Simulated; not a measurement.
# NaZn4As3, r2SCAN: a self-consistent calculation at fixed positions

Program: an electronic-structure code (development build), plane waves with its own PAW datasets. The cell is a slab in vacuum. It was generated, and needn't be a real material.

## Input

Lengths are in Å, energies in eV and positions fractional. Keys for the starting density, mixing and convergence are left out.

```yaml
crystal:
  lattice:
    - [4.253169, 0.0, 0.0]
    - [2.028021, -11.284806, 0.0]
    - [0.0, 0.0, 15.319415]
  atoms:
    - { symbol: Na, position: [0.465837, 0.499019, 0.031886] }
    - { symbol: Zn, position: [0.608469, 0.242796, 0.181563] }
    - { symbol: Zn, position: [0.886603, 0.68185, 0.134403] }
    - { symbol: Zn, position: [0.299994, 0.856382, 0.20005] }
    - { symbol: Zn, position: [0.176588, 0.080607, 0.078852] }
    - { symbol: As, position: [0.449011, 0.635475, 0.213176] }
    - { symbol: As, position: [0.011814, 0.315133, 0.100073] }
    - { symbol: As, position: [0.741194, 0.967993, 0.133272] }
kpoints:
  mp_grid: { grid: [4, 2, 1], shift: [0.5, 0.0, 0.0] }
magnetization:
  spin_polarized: false
scf:
  occupations: { method: fermi_dirac }
  lower_state_search: "off"
hamiltonian:
  pseudopotentials: { kind: paw }
  xc: r2scan
basis:
  ecutwfc: 500
```

## Result

- Free energy: -29383.0171 eV per cell, -3672.8771 eV per atom (its zero depends on the PAW datasets)
- Energy extrapolated to zero smearing: -29383.0147 eV per cell
- Valence electrons: 102
- k-points at the start of the run: 4
- Spin: not polarised

Electrons near each atom are the smooth valence density's integral over a sphere (radii in Å: Na 1.40, Zn 1.40, As 1.40). The spheres may overlap, only waves up to 11 Å⁻¹ are summed, and the values aren't ionic charges.

| Atom | Electrons |
|---|---|
| Na 1 | 8.15 |
| Zn 2 | 10.96 |
| Zn 3 | 11.09 |
| Zn 4 | 11.03 |
| Zn 5 | 10.98 |
| As 6 | 13.96 |
| As 7 | 13.95 |
| As 8 | 13.99 |

Long-wave Fourier components of the smooth valence density, as its integral over the cell times exp(-iG·r), in electrons:

| h k l | d, Å | Re | Im |
|---|---|---|---|
| 0 0 1 | 15.319 | 60.5 | -72.2 |
| 0 1 0 | 11.285 | 3.36 | 2.83 |
| 0 1 1 | 9.086 | 10.6 | -10.8 |
| 0 1 -1 | 9.086 | -5.74 | -1.91 |
| 0 0 2 | 7.660 | -13.6 | -72.6 |
| 0 1 2 | 6.338 | -4.85 | -25.9 |
| 0 1 -2 | 6.338 | 0.05 | -8.70 |
| 0 2 0 | 5.642 | -5.10 | -5.68 |
| 0 2 1 | 5.295 | -1.33 | 8.67 |
| 0 2 -1 | 5.295 | 7.67 | -12.4 |
| 0 0 3 | 5.106 | -42.3 | -21.9 |
| 0 1 3 | 4.652 | -28.8 | -16.2 |
| 0 1 -3 | 4.652 | 7.62 | -2.27 |
| 0 2 2 | 4.543 | 14.9 | 7.93 |

This state isn't known to be the ground state.
